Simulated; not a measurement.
# InAu2Nd, a composed functional: a self-consistent calculation at fixed positions

Program: an electronic-structure code (development build), plane waves with its own PAW datasets. The cell is a known structure type with other elements put in, at an estimated volume. It was generated, and needn't be a real material.

## Input

Lengths are in Å, energies in eV and positions fractional. Keys for the starting density, mixing and convergence are left out.

```yaml
crystal:
  lattice:
    - [0.0, 3.527958, 3.527958]
    - [3.527958, 0.0, 3.527958]
    - [3.527958, 3.527958, 0.0]
  atoms:
    - { symbol: In, position: [0.0, 0.0, 0.0], spin: 0.0 }
    - { symbol: Au, position: [0.25, 0.25, 0.25], spin: 0.0 }
    - { symbol: Au, position: [0.75, 0.75, 0.75], spin: 0.0 }
    - { symbol: Nd, position: [0.5, 0.5, 0.5], spin: 3.0 }
kpoints:
  mp_grid: { grid: [5, 5, 5], shift: [0, 0, 0] }
magnetization:
  spin_polarized: true
scf:
  occupations: { method: gaussian, width: 0.0129 }
hamiltonian:
  pseudopotentials: { kind: paw }
  xc:
    exchange: pbe
    correlation: pbe
    exx: { coeff: 0.321, omega: 0.153 }
basis:
  ecutwfc: 420
```

## Result

- Free energy: -39246.7022 eV per cell, -9811.6755 eV per atom (its zero depends on the PAW datasets)
- Energy extrapolated to zero smearing: -39246.7019 eV per cell
- Valence electrons: 65
- k-points at the start of the run: 10
- Spin: collinear
- Total spin moment of the cell: about 3.2 μB

Electrons near each atom are the smooth valence density's integral over a sphere (radii in Å: In 1.40, Au 1.40, Nd 1.40). The spheres may overlap, only waves up to 11 Å⁻¹ are summed, and the values aren't ionic charges. The spin moments are the program's own, from other spheres that don't overlap.

| Atom | Electrons | Spin moment, μB |
|---|---|---|
| In 1 | 11.42 | -0.01 |
| Au 2 | 17.92 | 0.00 |
| Au 3 | 17.92 | 0.00 |
| Nd 4 | 11.46 | 3.06 |

Long-wave Fourier components of the smooth valence density, as its integral over the cell times exp(-iG·r), in electrons:

| h k l | d, Å | Re | Im |
|---|---|---|---|
| 1 1 1 | 4.074 | 0.58 | 0.00 |
| 0 0 1 | 4.074 | 0.58 | 0.00 |
| 0 1 0 | 4.074 | 0.58 | 0.00 |
| 1 0 0 | 4.074 | 0.58 | 0.00 |
| 0 1 1 | 3.528 | -10.3 | 0.00 |
| 1 0 1 | 3.528 | -10.3 | 0.00 |
| 1 1 0 | 3.528 | -10.3 | 0.00 |
| 0 1 -1 | 2.495 | 30.6 | 0.00 |
| 1 0 -1 | 2.495 | 30.6 | 0.00 |
| 1 1 2 | 2.495 | 30.6 | 0.00 |
| 1 2 1 | 2.495 | 30.6 | 0.00 |
| 1 -1 0 | 2.495 | 30.6 | 0.00 |
| 2 1 1 | 2.495 | 30.6 | 0.00 |
| 0 1 2 | 2.127 | 1.55 | 0.00 |

This state isn't known to be the ground state. An open f shell has many self-consistent states, and a run often ends in a higher one.
